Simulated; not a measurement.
# K2As2Sn2H2O2Br2, r2SCAN: a self-consistent calculation at fixed positions

Program: an electronic-structure code (development build), plane waves with its own PAW datasets. The cell is a stack of two films. It was generated, and needn't be a real material.

## Input

Lengths are in Å, energies in eV and positions fractional. Keys for the starting density, mixing and convergence are left out.

```yaml
crystal:
  lattice:
    - [9.962007, 0.139926, 0.040667]
    - [-0.049102, -3.527645, -0.020036]
    - [0.030244, 0.042463, 7.768677]
  atoms:
    - { symbol: K, position: [0.446467, 0.40311, 0.532182] }
    - { symbol: K, position: [0.943488, 0.389069, 0.095174] }
    - { symbol: As, position: [0.119464, 0.418608, 0.537579] }
    - { symbol: As, position: [0.613374, 0.407129, 0.106937] }
    - { symbol: Sn, position: [0.716666, 0.902279, 0.307583] }
    - { symbol: Sn, position: [0.218892, 0.914179, 0.303528] }
    - { symbol: H, position: [0.620867, 0.288093, 0.750313] }
    - { symbol: H, position: [0.403357, 0.775535, 0.908784] }
    - { symbol: O, position: [0.487571, 0.764886, 0.75389] }
    - { symbol: O, position: [0.555121, 0.278653, 0.91026] }
    - { symbol: Br, position: [0.83602, 0.755114, 0.745696] }
    - { symbol: Br, position: [0.1833, 0.24103, 0.912798] }
kpoints:
  mp_grid: { grid: [2, 5, 3], shift: [0.5, 0.0, 0.0] }
magnetization:
  spin_polarized: false
scf:
  occupations: { method: fermi_dirac }
  lower_state_search: "off"
hamiltonian:
  pseudopotentials: { kind: paw }
  xc: r2scan
total_charge: -2
basis:
  ecutwfc: 500
```

## Result

- Free energy: -31628.7666 eV per cell, -2635.7306 eV per atom (its zero depends on the PAW datasets)
- Energy extrapolated to zero smearing: -31628.7116 eV per cell
- Valence electrons: 106
- k-points at the start of the run: 15
- Spin: not polarised

Electrons near each atom are the smooth valence density's integral over a sphere (radii in Å: K 1.40, As 1.40, Sn 1.40, H 0.66, O 0.95, Br 1.40). The spheres may overlap, only waves up to 11 Å⁻¹ are summed, and the values aren't ionic charges.

| Atom | Electrons |
|---|---|
| K 1 | 8.07 |
| K 2 | 7.95 |
| As 3 | 13.90 |
| As 4 | 14.82 |
| Sn 5 | 12.40 |
| Sn 6 | 12.27 |
| H 7 | 0.46 |
| H 8 | 0.47 |
| O 9 | 5.53 |
| O 10 | 5.70 |
| Br 11 | 6.13 |
| Br 12 | 6.16 |

Long-wave Fourier components of the smooth valence density, as its integral over the cell times exp(-iG·r), in electrons:

| h k l | d, Å | Re | Im |
|---|---|---|---|
| 1 0 0 | 9.959 | -7.44 | 0.95 |
| 0 0 1 | 7.768 | -1.73 | -12.3 |
| 1 0 1 | 6.148 | -1.60 | 14.8 |
| 1 0 -1 | 6.102 | -14.2 | 18.5 |
| 2 0 0 | 4.979 | -3.09 | -27.0 |
| 2 0 1 | 4.207 | -4.57 | 18.5 |
| 2 0 -1 | 4.178 | 18.8 | -19.6 |
| 0 0 2 | 3.884 | -0.18 | -2.91 |
| 1 0 2 | 3.628 | 11.2 | -12.5 |
| 1 0 -2 | 3.609 | -2.06 | -8.37 |
| 0 1 0 | 3.526 | -12.6 | -8.11 |
| 1 -1 0 | 3.354 | 4.32 | -0.21 |
| 3 0 0 | 3.320 | -14.3 | 4.94 |
| 1 1 0 | 3.295 | -2.96 | -0.36 |

This state isn't known to be the ground state.
